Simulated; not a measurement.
# Re4F24Rb8, a composed functional: a self-consistent calculation at fixed positions

Program: an electronic-structure code (development build), plane waves with its own PAW datasets. The cell is a slab in vacuum. It was generated, and needn't be a real material.

## Input

Lengths are in Å, energies in eV and positions fractional. Keys for the starting density, mixing and convergence are left out.

```yaml
crystal:
  lattice:
    - [6.188155, 0.0, 0.0]
    - [-0.054561, 4.758033, 0.0]
    - [0.0, 0.0, 32.029225]
  atoms:
    - { symbol: Re, position: [0.280272, 0.005482, 0.079514] }
    - { symbol: Re, position: [0.779492, 0.044516, 0.241973] }
    - { symbol: Re, position: [0.336801, 0.088796, 0.405761] }
    - { symbol: Re, position: [0.852934, 0.131714, 0.569236] }
    - { symbol: F, position: [0.261819, 0.256074, 0.132548] }
    - { symbol: F, position: [0.802197, 0.293865, 0.297072] }
    - { symbol: F, position: [0.313295, 0.288607, 0.456631] }
    - { symbol: F, position: [0.850991, 0.349982, 0.620827] }
    - { symbol: F, position: [0.482215, 0.253417, 0.056513] }
    - { symbol: F, position: [0.010628, 0.284924, 0.22082] }
    - { symbol: F, position: [0.534276, 0.300862, 0.378007] }
    - { symbol: F, position: [0.081515, 0.338363, 0.541055] }
    - { symbol: F, position: [0.009026, 0.233491, 0.056457] }
    - { symbol: F, position: [0.557011, 0.261383, 0.21653] }
    - { symbol: F, position: [0.048494, 0.298261, 0.377442] }
    - { symbol: F, position: [0.607384, 0.341043, 0.539541] }
    - { symbol: F, position: [0.51282, 0.779148, 0.10813] }
    - { symbol: F, position: [0.019638, 0.853461, 0.266464] }
    - { symbol: F, position: [0.568238, 0.862929, 0.434063] }
    - { symbol: F, position: [0.091769, 0.866422, 0.592327] }
    - { symbol: F, position: [0.011745, 0.775607, 0.106256] }
    - { symbol: F, position: [0.567896, 0.825052, 0.268635] }
    - { symbol: F, position: [0.091227, 0.869126, 0.430393] }
    - { symbol: F, position: [0.60192, 0.892395, 0.591567] }
    - { symbol: F, position: [0.255146, 0.769756, 0.028328] }
    - { symbol: F, position: [0.791199, 0.803327, 0.191585] }
    - { symbol: F, position: [0.322503, 0.853771, 0.351575] }
    - { symbol: F, position: [0.844833, 0.888136, 0.521664] }
    - { symbol: Rb, position: [0.773792, 0.332582, 0.131887] }
    - { symbol: Rb, position: [0.309756, 0.36197, 0.29866] }
    - { symbol: Rb, position: [0.820495, 0.407181, 0.458328] }
    - { symbol: Rb, position: [0.352218, 0.438864, 0.626647] }
    - { symbol: Rb, position: [0.741043, 0.703762, 0.025703] }
    - { symbol: Rb, position: [0.28348, 0.727439, 0.184685] }
    - { symbol: Rb, position: [0.815605, 0.783983, 0.35169] }
    - { symbol: Rb, position: [0.343095, 0.811698, 0.517724] }
kpoints:
  mp_grid: { grid: [3, 4, 1], shift: [0.0, 0.5, 0.0] }
magnetization:
  spin_polarized: false
scf:
  occupations: { method: fermi_dirac }
  lower_state_search: "off"
hamiltonian:
  pseudopotentials: { kind: paw }
  xc: { exchange: { pbe: 0.5, rpw86: 0.5 }, correlation: lyp }
basis:
  ecutwfc: 420
```

## Result

- Free energy: -89378.3609 eV per cell, -2482.7322 eV per atom (its zero depends on the PAW datasets)
- Energy extrapolated to zero smearing: -89377.5933 eV per cell
- Valence electrons: 300
- k-points at the start of the run: 6
- Spin: not polarised

Electrons near each atom are the smooth valence density's integral over a sphere (radii in Å: Re 1.40, F 0.96, Rb 1.40). The spheres may overlap, only waves up to 11 Å⁻¹ are summed, and the values aren't ionic charges.

| Atom | Electrons |
|---|---|
| Re 1 | 13.71 |
| Re 2 | 14.19 |
| Re 3 | 14.07 |
| Re 4 | 13.88 |
| F 5 | 6.68 |
| F 6 | 6.67 |
| F 7 | 6.74 |
| F 8 | 6.70 |
| F 9 | 6.75 |
| F 10 | 6.72 |
| F 11 | 6.79 |
| F 12 | 6.72 |
| F 13 | 6.66 |
| F 14 | 6.73 |
| F 15 | 6.65 |
| F 16 | 6.68 |
| F 17 | 6.69 |
| F 18 | 6.73 |
| F 19 | 6.70 |
| F 20 | 6.67 |
| F 21 | 6.66 |
| F 22 | 6.75 |
| F 23 | 6.70 |
| F 24 | 6.69 |
| F 25 | 6.68 |
| F 26 | 6.70 |
| F 27 | 6.69 |
| F 28 | 6.73 |
| Rb 29 | 7.45 |
| Rb 30 | 7.44 |
| Rb 31 | 7.44 |
| Rb 32 | 7.41 |
| Rb 33 | 7.41 |
| Rb 34 | 7.44 |
| Rb 35 | 7.44 |
| Rb 36 | 7.44 |

Long-wave Fourier components of the smooth valence density, as its integral over the cell times exp(-iG·r), in electrons:

| h k l | d, Å | Re | Im |
|---|---|---|---|
| 0 0 1 | 32.029 | -59.1 | -118 |
| 0 0 2 | 16.015 | 36.7 | -50.9 |
| 0 0 3 | 10.676 | -7.78 | -1.62 |
| 0 0 4 | 8.007 | -14.6 | -44.6 |
| 0 0 5 | 6.406 | 24.4 | -22.6 |
| 1 0 0 | 6.188 | 2.18 | 1.89 |
| 1 0 1 | 6.075 | -5.00 | -6.40 |
| 1 0 -1 | 6.075 | -2.31 | -15.7 |
| 1 0 2 | 5.772 | 7.16 | -30.8 |
| 1 0 -2 | 5.772 | -11.3 | -8.47 |
| 1 0 3 | 5.354 | -54.8 | 11.1 |
| 1 0 -3 | 5.354 | 45.0 | -28.5 |
| 0 0 6 | 5.338 | -56.6 | -21.5 |
| 1 0 4 | 4.896 | 11.5 | 16.4 |

This state isn't known to be the ground state.
